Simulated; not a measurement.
# Au8In4Rb2, PBE: a self-consistent calculation at fixed positions

Program: an electronic-structure code (development build), plane waves with its own PAW datasets. The cell is disordered. It was generated, and needn't be a real material.

## Input

Lengths are in Å, energies in eV and positions fractional. Keys for the starting density, mixing and convergence are left out.

```yaml
crystal:
  lattice:
    - [8.658647, -0.752296, -0.942642]
    - [-0.852976, 5.413658, -0.737607]
    - [1.712988, -0.900081, 7.053784]
  atoms:
    - { symbol: Au, position: [0.931328, 0.582866, 0.311105] }
    - { symbol: Au, position: [0.390733, 0.259694, 0.593954] }
    - { symbol: Au, position: [0.51398, 0.766101, 0.753525] }
    - { symbol: Au, position: [0.230564, 0.687496, 0.02539] }
    - { symbol: Au, position: [0.58957, 0.343747, 0.859447] }
    - { symbol: Au, position: [0.814151, 0.900352, 0.623333] }
    - { symbol: Au, position: [0.819793, 0.707691, 0.035574] }
    - { symbol: Au, position: [0.525471, 0.795376, 0.122724] }
    - { symbol: In, position: [0.891711, 0.466637, 0.662046] }
    - { symbol: In, position: [0.760802, 0.183707, 0.06692] }
    - { symbol: In, position: [0.668925, 0.125434, 0.43131] }
    - { symbol: In, position: [0.618894, 0.560383, 0.355226] }
    - { symbol: Rb, position: [0.105093, 0.088874, 0.880923] }
    - { symbol: Rb, position: [0.264907, 0.657122, 0.44687] }
kpoints:
  mp_grid: { grid: [2, 4, 3], shift: [0.0, 0.0, 0.0] }
magnetization:
  spin_polarized: false
scf:
  occupations: { method: fermi_dirac }
  lower_state_search: "off"
hamiltonian:
  pseudopotentials: { kind: paw }
  xc: pbe
basis:
  ecutwfc: 420
```

## Result

- Free energy: -134117.7526 eV per cell, -9579.8395 eV per atom (its zero depends on the PAW datasets)
- Energy extrapolated to zero smearing: -134117.6818 eV per cell
- Valence electrons: 222
- k-points at the start of the run: 14
- Spin: not polarised

Electrons near each atom are the smooth valence density's integral over a sphere (radii in Å: Au 1.40, In 1.40, Rb 1.40). The spheres may overlap, only waves up to 11 Å⁻¹ are summed, and the values aren't ionic charges.

| Atom | Electrons |
|---|---|
| Au 1 | 17.97 |
| Au 2 | 17.91 |
| Au 3 | 17.89 |
| Au 4 | 17.78 |
| Au 5 | 17.94 |
| Au 6 | 17.99 |
| Au 7 | 18.02 |
| Au 8 | 18.05 |
| In 9 | 11.59 |
| In 10 | 11.69 |
| In 11 | 11.71 |
| In 12 | 11.69 |
| Rb 13 | 7.55 |
| Rb 14 | 7.57 |

Long-wave Fourier components of the smooth valence density, as its integral over the cell times exp(-iG·r), in electrons:

| h k l | d, Å | Re | Im |
|---|---|---|---|
| 1 0 0 | 8.495 | -30.2 | 50.0 |
| 0 0 1 | 6.988 | 9.82 | 11.5 |
| 1 0 1 | 5.623 | 3.82 | -17.0 |
| 0 1 0 | 5.201 | -21.4 | 36.2 |
| 1 0 -1 | 5.196 | -5.86 | 12.2 |
| 1 -1 0 | 4.874 | -7.16 | -4.07 |
| 0 1 -1 | 4.825 | -21.9 | 11.1 |
| 1 -1 1 | 4.695 | -9.98 | 29.6 |
| 2 0 0 | 4.248 | -2.59 | 12.1 |
| 1 1 0 | 4.097 | -6.96 | 9.24 |
| 1 1 -1 | 3.828 | 23.4 | -24.5 |
| 2 0 1 | 3.766 | -13.9 | -13.4 |
| 0 1 1 | 3.728 | 18.9 | 34.0 |
| 2 -1 0 | 3.653 | -0.69 | -10.3 |

This state isn't known to be the ground state.
